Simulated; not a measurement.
# Te4Au2Cl2, PBE0: a self-consistent calculation at fixed positions

Program: an electronic-structure code (development build), plane waves with its own PAW datasets. The cell is strained, with displaced atoms. It was generated, and needn't be a real material.

## Input

Lengths are in Å, energies in eV and positions fractional. Keys for the starting density, mixing and convergence are left out.

```yaml
crystal:
  lattice:
    - [3.964887, -0.005463, -0.006664]
    - [1.990506, -5.832909, -0.013577]
    - [0.014543, -0.015147, -8.629402]
  atoms:
    - { symbol: Te, position: [0.62006, 0.778788, 0.94703] }
    - { symbol: Te, position: [0.403873, 0.225947, 0.452488] }
    - { symbol: Te, position: [0.39828, 0.221907, 0.050281] }
    - { symbol: Te, position: [0.604117, 0.780811, 0.539848] }
    - { symbol: Au, position: [0.101762, 0.824354, 0.743027] }
    - { symbol: Au, position: [0.893634, 0.178025, 0.249127] }
    - { symbol: Cl, position: [0.840702, 0.328273, 0.742164] }
    - { symbol: Cl, position: [0.151966, 0.679931, 0.255147] }
kpoints:
  mp_grid: { grid: [3, 2, 1], shift: [0, 0, 0] }
magnetization:
  spin_polarized: false
scf:
  occupations: { method: gaussian, width: 0.1447 }
hamiltonian:
  pseudopotentials: { kind: paw }
  xc: pbe0
basis:
  ecutwfc: 420
```

## Result

The hybrid ran on the mesh above. Its free energy and density were then corrected to a 5×3×2 mesh, by adding the change that a PBE run showed between the two meshes.

- Free energy: -56394.9491 eV per cell, -7049.3686 eV per atom (its zero depends on the PAW datasets)
- Valence electrons: 116
- k-points at the start of the run: 4
- Spin: not polarised

Electrons near each atom are the smooth valence density's integral over a sphere (radii in Å: Te 1.40, Au 1.40, Cl 1.28). The spheres may overlap, only waves up to 11 Å⁻¹ are summed, and the values aren't ionic charges.

| Atom | Electrons |
|---|---|
| Te 1 | 14.07 |
| Te 2 | 14.09 |
| Te 3 | 14.10 |
| Te 4 | 14.08 |
| Au 5 | 17.98 |
| Au 6 | 18.01 |
| Cl 7 | 6.20 |
| Cl 8 | 6.21 |

Long-wave Fourier components of the smooth valence density, as its integral over the cell times exp(-iG·r), in electrons:

| h k l | d, Å | Re | Im |
|---|---|---|---|
| 0 0 1 | 8.629 | -1.63 | -0.46 |
| 0 1 0 | 5.830 | 18.7 | -0.08 |
| 0 1 1 | 4.839 | -32.7 | -0.70 |
| 0 1 -1 | 4.823 | 32.7 | -0.81 |
| 0 0 2 | 4.315 | -0.55 | -0.34 |
| 1 1 0 | 3.757 | -3.50 | 1.91 |
| 1 0 0 | 3.751 | -7.69 | 1.86 |
| 0 1 2 | 3.474 | -3.16 | -0.24 |
| 0 1 -2 | 3.462 | -0.36 | 0.76 |
| 1 1 1 | 3.450 | 2.54 | -0.17 |
| 1 0 1 | 3.442 | 1.91 | 1.31 |
| 1 1 -1 | 3.439 | -5.21 | 0.45 |
| 1 0 -1 | 3.437 | -0.98 | 0.03 |
| 0 2 0 | 2.915 | -52.1 | 1.22 |

This state isn't known to be the ground state.
